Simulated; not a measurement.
# O8Ge2In2, PBE with spin-orbit coupling: a self-consistent calculation at fixed positions

Program: an electronic-structure code (development build), plane waves with its own PAW datasets. The cell is a known structure type with other elements put in, at an estimated volume. It was generated, and needn't be a real material.

## Input

Lengths are in Å, energies in eV and positions fractional. Keys for the starting density, mixing and convergence are left out.

```yaml
crystal:
  lattice:
    - [2.688176, 3.976049, 0.0]
    - [2.688176, -3.976049, 0.0]
    - [0.0, 0.0, -6.854139]
  atoms:
    - { symbol: O, position: [0.715, 0.765, 0.75] }
    - { symbol: O, position: [0.285, 0.235, 0.25] }
    - { symbol: O, position: [0.765, 0.715, 0.25] }
    - { symbol: O, position: [0.235, 0.285, 0.75] }
    - { symbol: Ge, position: [0.36, 0.64, 0.75] }
    - { symbol: Ge, position: [0.64, 0.36, 0.25] }
    - { symbol: In, position: [0.0, 0.0, 0.0] }
    - { symbol: In, position: [0.0, 0.0, 0.5] }
    - { symbol: O, position: [0.246, 0.754, 0.938] }
    - { symbol: O, position: [0.754, 0.246, 0.438] }
    - { symbol: O, position: [0.754, 0.246, 0.062] }
    - { symbol: O, position: [0.246, 0.754, 0.562] }
kpoints:
  mp_grid: { grid: [4, 4, 3], shift: [0.5, 0.5, 0.0] }
magnetization:
  noncollinear: true
  spin_orbit: true
scf:
  occupations: { method: fermi_dirac, width: 0.1213 }
hamiltonian:
  pseudopotentials: { kind: paw_fr }
  xc: pbe
basis:
  ecutwfc: 420
```

## Result

- Free energy: -24317.7254 eV per cell, -2026.4771 eV per atom (its zero depends on the PAW datasets)
- Energy extrapolated to zero smearing: -24317.4770 eV per cell
- Valence electrons: 102
- k-points at the start of the run: 12
- Spin: spinor wavefunctions, with every site's spin moment under 0.01 μB

Electrons near each atom are the smooth valence density's integral over a sphere (radii in Å: O 0.95, Ge 1.40, In 1.40). The spheres may overlap, only waves up to 11 Å⁻¹ are summed, and the values aren't ionic charges.

| Atom | Electrons |
|---|---|
| O 1 | 5.91 |
| O 2 | 5.91 |
| O 3 | 5.91 |
| O 4 | 5.91 |
| Ge 5 | 17.83 |
| Ge 6 | 17.83 |
| In 7 | 11.73 |
| In 8 | 11.73 |
| O 9 | 5.88 |
| O 10 | 5.88 |
| O 11 | 5.88 |
| O 12 | 5.88 |

Long-wave Fourier components of the smooth valence density, as its integral over the cell times exp(-iG·r), in electrons:

| h k l | d, Å | Re | Im |
|---|---|---|---|
| 0 1 0 | 4.454 | 4.16 | 0.00 |
| 1 0 0 | 4.454 | 4.16 | 0.00 |
| 1 -1 0 | 3.976 | 13.0 | 0.00 |
| 0 1 1 | 3.735 | -24.0 | 0.00 |
| 0 1 -1 | 3.735 | 24.0 | 0.00 |
| 1 0 1 | 3.735 | 24.0 | 0.00 |
| 1 0 -1 | 3.735 | -24.0 | 0.00 |
| 1 -1 1 | 3.439 | -25.5 | 0.00 |
| 1 -1 -1 | 3.439 | 25.5 | 0.00 |
| 0 0 2 | 3.427 | -9.52 | 0.00 |
| 0 1 2 | 2.716 | 26.7 | 0.00 |
| 0 1 -2 | 2.716 | 26.7 | 0.00 |
| 1 0 2 | 2.716 | 26.7 | 0.00 |
| 1 0 -2 | 2.716 | 26.7 | 0.00 |

A later search on this cell and these settings reached a state 5.7 meV per atom lower, so the state above isn't the ground state.
